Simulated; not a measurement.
# Se8Cs2As2, r2SCAN: a self-consistent calculation at fixed positions

Program: an electronic-structure code (development build), plane waves with its own PAW datasets. The cell is a known structure type with other elements put in, at an estimated volume. It was generated, and needn't be a real material.

## Input

Lengths are in Å, energies in eV and positions fractional. Keys for the starting density, mixing and convergence are left out.

```yaml
crystal:
  lattice:
    - [7.55494, 0.0, 0.0]
    - [0.0, 5.580137, 0.0]
    - [-3.630806, 0.0, 9.022797]
  atoms:
    - { symbol: Se, position: [0.5457, 0.956, 0.704] }
    - { symbol: Se, position: [0.4543, 0.456, 0.296] }
    - { symbol: Cs, position: [0.09711, 0.7934, 0.78213] }
    - { symbol: Cs, position: [0.90289, 0.2934, 0.21787] }
    - { symbol: Se, position: [0.494, 0.3642, 0.8738] }
    - { symbol: Se, position: [0.506, 0.8642, 0.1262] }
    - { symbol: As, position: [0.54168, 0.2912, 0.68915] }
    - { symbol: As, position: [0.45832, 0.7912, 0.31085] }
    - { symbol: Se, position: [0.8398, 0.315, 0.8337] }
    - { symbol: Se, position: [0.1602, 0.815, 0.1663] }
    - { symbol: Se, position: [0.2339, 0.283, 0.5867] }
    - { symbol: Se, position: [0.7661, 0.783, 0.4133] }
kpoints:
  mp_grid: { grid: [3, 3, 2], shift: [0.0, 0.5, 0.0] }
magnetization:
  spin_polarized: false
scf:
  occupations: { method: cold, width: 0.226 }
  lower_state_search: "off"
hamiltonian:
  pseudopotentials: { kind: paw }
  xc: r2scan
basis:
  ecutwfc: 500
```

## Result

- Free energy: -64914.0611 eV per cell, -5409.5051 eV per atom (its zero depends on the PAW datasets)
- Energy extrapolated to zero smearing: -64914.0403 eV per cell
- Valence electrons: 176
- k-points at the start of the run: 8
- Spin: not polarised

Electrons near each atom are the smooth valence density's integral over a sphere (radii in Å: Se 1.40, Cs 1.40, As 1.40). The spheres may overlap, only waves up to 11 Å⁻¹ are summed, and the values aren't ionic charges.

| Atom | Electrons |
|---|---|
| Se 1 | 15.75 |
| Se 2 | 15.75 |
| Cs 3 | 6.71 |
| Cs 4 | 6.71 |
| Se 5 | 15.41 |
| Se 6 | 15.41 |
| As 7 | 15.99 |
| As 8 | 15.99 |
| Se 9 | 15.16 |
| Se 10 | 15.16 |
| Se 11 | 15.13 |
| Se 12 | 15.13 |

Long-wave Fourier components of the smooth valence density, as its integral over the cell times exp(-iG·r), in electrons:

| h k l | d, Å | Re | Im |
|---|---|---|---|
| 0 0 1 | 9.023 | -5.55 | 0.00 |
| 1 0 0 | 7.009 | -53.8 | 0.00 |
| 1 0 -1 | 6.928 | 17.1 | 0.00 |
| 0 1 1 | 4.746 | 54.2 | -2.78 |
| 0 1 -1 | 4.746 | -54.2 | 2.78 |
| 1 0 1 | 4.743 | -8.11 | 0.00 |
| 1 0 -2 | 4.669 | 56.4 | 0.00 |
| 0 0 2 | 4.511 | -50.9 | 0.00 |
| 1 1 0 | 4.365 | 3.72 | 1.24 |
| 1 -1 0 | 4.365 | -3.72 | 1.24 |
| 1 1 -1 | 4.346 | 54.6 | -1.94 |
| 1 -1 -1 | 4.346 | -54.6 | -1.94 |
| 2 0 -1 | 3.777 | 6.93 | 0.00 |
| 1 1 1 | 3.614 | 7.53 | -17.6 |

This state isn't known to be the ground state.
